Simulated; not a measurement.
# H4Ge4, PBE: a self-consistent calculation at fixed positions

Program: an electronic-structure code (development build), plane waves with its own PAW datasets. The cell is a known structure type with other elements put in, then strained and with its atoms displaced. It was generated, and needn't be a real material.

## Input

Lengths are in Å, energies in eV and positions fractional. Keys for the starting density, mixing and convergence are left out.

```yaml
crystal:
  lattice:
    - [6.093665, 0.012655, -0.072839]
    - [0.011132, 5.347127, -0.012088]
    - [-0.036532, -0.006893, 3.051361]
  atoms:
    - { symbol: H, position: [0.2069, 0.997247, 0.24381] }
    - { symbol: H, position: [0.793624, 0.994042, 0.730923] }
    - { symbol: H, position: [0.700689, 0.486934, 0.771213] }
    - { symbol: H, position: [0.26101, 0.502512, 0.26928] }
    - { symbol: Ge, position: [0.561517, 0.19273, 0.214635] }
    - { symbol: Ge, position: [0.43783, 0.805237, 0.763627] }
    - { symbol: Ge, position: [0.042609, 0.3, 0.745767] }
    - { symbol: Ge, position: [0.936288, 0.69113, 0.268847] }
kpoints:
  mp_grid: { grid: [3, 4, 6], shift: [0.0, 0.0, 0.0] }
magnetization:
  spin_polarized: false
scf:
  occupations: { method: fermi_dirac, width: 0.1276 }
  lower_state_search: "off"
hamiltonian:
  pseudopotentials: { kind: paw }
  xc: pbe
basis:
  ecutwfc: 420
```

## Result

- Free energy: -17237.5939 eV per cell, -2154.6992 eV per atom (its zero depends on the PAW datasets)
- Energy extrapolated to zero smearing: -17237.5142 eV per cell
- Valence electrons: 60
- k-points at the start of the run: 38
- Spin: not polarised

Electrons near each atom are the smooth valence density's integral over a sphere (radii in Å: H 0.66, Ge 1.40). The spheres may overlap, only waves up to 11 Å⁻¹ are summed, and the values aren't ionic charges.

| Atom | Electrons |
|---|---|
| H 1 | 0.56 |
| H 2 | 0.56 |
| H 3 | 0.56 |
| H 4 | 0.56 |
| Ge 5 | 12.64 |
| Ge 6 | 12.64 |
| Ge 7 | 12.69 |
| Ge 8 | 12.65 |

Long-wave Fourier components of the smooth valence density, as its integral over the cell times exp(-iG·r), in electrons:

| h k l | d, Å | Re | Im |
|---|---|---|---|
| 1 0 0 | 6.092 | 0.58 | 1.47 |
| 0 1 0 | 5.347 | 0.26 | -0.18 |
| 1 1 0 | 4.027 | -12.2 | -1.23 |
| 1 -1 0 | 4.011 | -14.4 | 0.06 |
| 0 0 1 | 3.051 | 1.52 | 0.27 |
| 2 0 0 | 3.046 | 26.6 | 1.78 |
| 1 0 -1 | 2.754 | -14.2 | 0.02 |
| 1 0 1 | 2.702 | 6.48 | 0.31 |
| 0 2 0 | 2.674 | -25.0 | -0.81 |
| 0 1 -1 | 2.655 | 1.08 | -2.28 |
| 2 1 0 | 2.651 | -22.2 | -2.23 |
| 0 1 1 | 2.645 | 1.65 | -1.47 |
| 2 -1 0 | 2.642 | 21.9 | 0.82 |
| 1 1 -1 | 2.454 | -28.8 | -1.09 |

This state isn't known to be the ground state.
